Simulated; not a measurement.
# Na5SCoO2Sb2Rb2Mn2, a composed functional: a self-consistent calculation at fixed positions

Program: an electronic-structure code (development build), plane waves with its own PAW datasets. The cell is a stack of two films. It was generated, and needn't be a real material.

## Input

Lengths are in Å, energies in eV and positions fractional. Keys for the starting density, mixing and convergence are left out.

```yaml
crystal:
  lattice:
    - [4.742039, -0.189056, -0.031638]
    - [-0.334725, 8.530025, -0.028849]
    - [-0.067845, -0.034942, 10.24362]
  atoms:
    - { symbol: Na, position: [0.457086, 0.075198, 0.116652] }
    - { symbol: S, position: [0.942959, 0.063913, 0.327436] }
    - { symbol: Na, position: [0.937786, 0.828345, 0.109499] }
    - { symbol: Na, position: [0.42677, 0.826789, 0.335172] }
    - { symbol: Na, position: [0.92919, 0.307579, 0.114272] }
    - { symbol: Na, position: [0.459975, 0.305266, 0.334375] }
    - { symbol: Co, position: [0.429017, 0.564791, 0.097423] }
    - { symbol: O, position: [0.427395, 0.781414, 0.102096] }
    - { symbol: O, position: [0.447072, 0.346667, 0.11706] }
    - { symbol: Sb, position: [0.806146, 0.610008, 0.600459] }
    - { symbol: Sb, position: [0.272531, 0.259792, 0.849117] }
    - { symbol: Rb, position: [0.780077, 0.083358, 0.602603] }
    - { symbol: Rb, position: [0.29791, 0.789032, 0.856224] }
    - { symbol: Mn, position: [0.276116, 0.446213, 0.603415] }
    - { symbol: Mn, position: [0.790742, 0.434033, 0.849807] }
kpoints:
  mp_grid: { grid: [4, 2, 2], shift: [0.5, 0.0, 0.0] }
magnetization:
  spin_polarized: false
scf:
  occupations: { method: fermi_dirac }
  lower_state_search: "off"
hamiltonian:
  pseudopotentials: { kind: paw }
  xc: { exchange: { b88: 0.83, slater: 0.17 }, correlation: lda }
basis:
  ecutwfc: 420
```

## Result

- Free energy: -42152.0532 eV per cell, -2810.1369 eV per atom (its zero depends on the PAW datasets)
- Energy extrapolated to zero smearing: -42151.6227 eV per cell
- Valence electrons: 158
- k-points at the start of the run: 8
- Spin: not polarised

Electrons near each atom are the smooth valence density's integral over a sphere (radii in Å: Na 1.40, S 1.32, Co 1.39, O 0.95, Sb 1.40, Rb 1.40, Mn 1.40). The spheres may overlap, only waves up to 11 Å⁻¹ are summed, and the values aren't ionic charges.

| Atom | Electrons |
|---|---|
| Na 1 | 8.30 |
| S 2 | 5.27 |
| Na 3 | 8.29 |
| Na 4 | 8.20 |
| Na 5 | 8.33 |
| Na 6 | 8.28 |
| Co 7 | 16.80 |
| O 8 | 5.63 |
| O 9 | 5.60 |
| Sb 10 | 13.11 |
| Sb 11 | 13.09 |
| Rb 12 | 7.49 |
| Rb 13 | 7.50 |
| Mn 14 | 14.04 |
| Mn 15 | 14.00 |

Long-wave Fourier components of the smooth valence density, as its integral over the cell times exp(-iG·r), in electrons:

| h k l | d, Å | Re | Im |
|---|---|---|---|
| 0 0 1 | 10.243 | 23.1 | -2.02 |
| 0 1 0 | 8.510 | -31.8 | -11.4 |
| 0 1 -1 | 6.570 | -11.6 | 17.9 |
| 0 1 1 | 6.521 | 4.94 | -22.8 |
| 0 0 2 | 5.121 | -0.22 | -31.0 |
| 1 0 0 | 4.731 | -24.1 | -10.9 |
| 0 1 -2 | 4.403 | -21.5 | -7.56 |
| 0 1 2 | 4.373 | 6.89 | 24.4 |
| 1 0 -1 | 4.317 | -5.59 | -29.9 |
| 1 -1 0 | 4.281 | 12.3 | 3.98 |
| 1 0 1 | 4.272 | -16.0 | 10.0 |
| 0 2 0 | 4.255 | -2.89 | 14.1 |
| 1 1 0 | 4.003 | 3.73 | -0.30 |
| 1 -1 -1 | 3.962 | -12.7 | -3.32 |

This state isn't known to be the ground state.
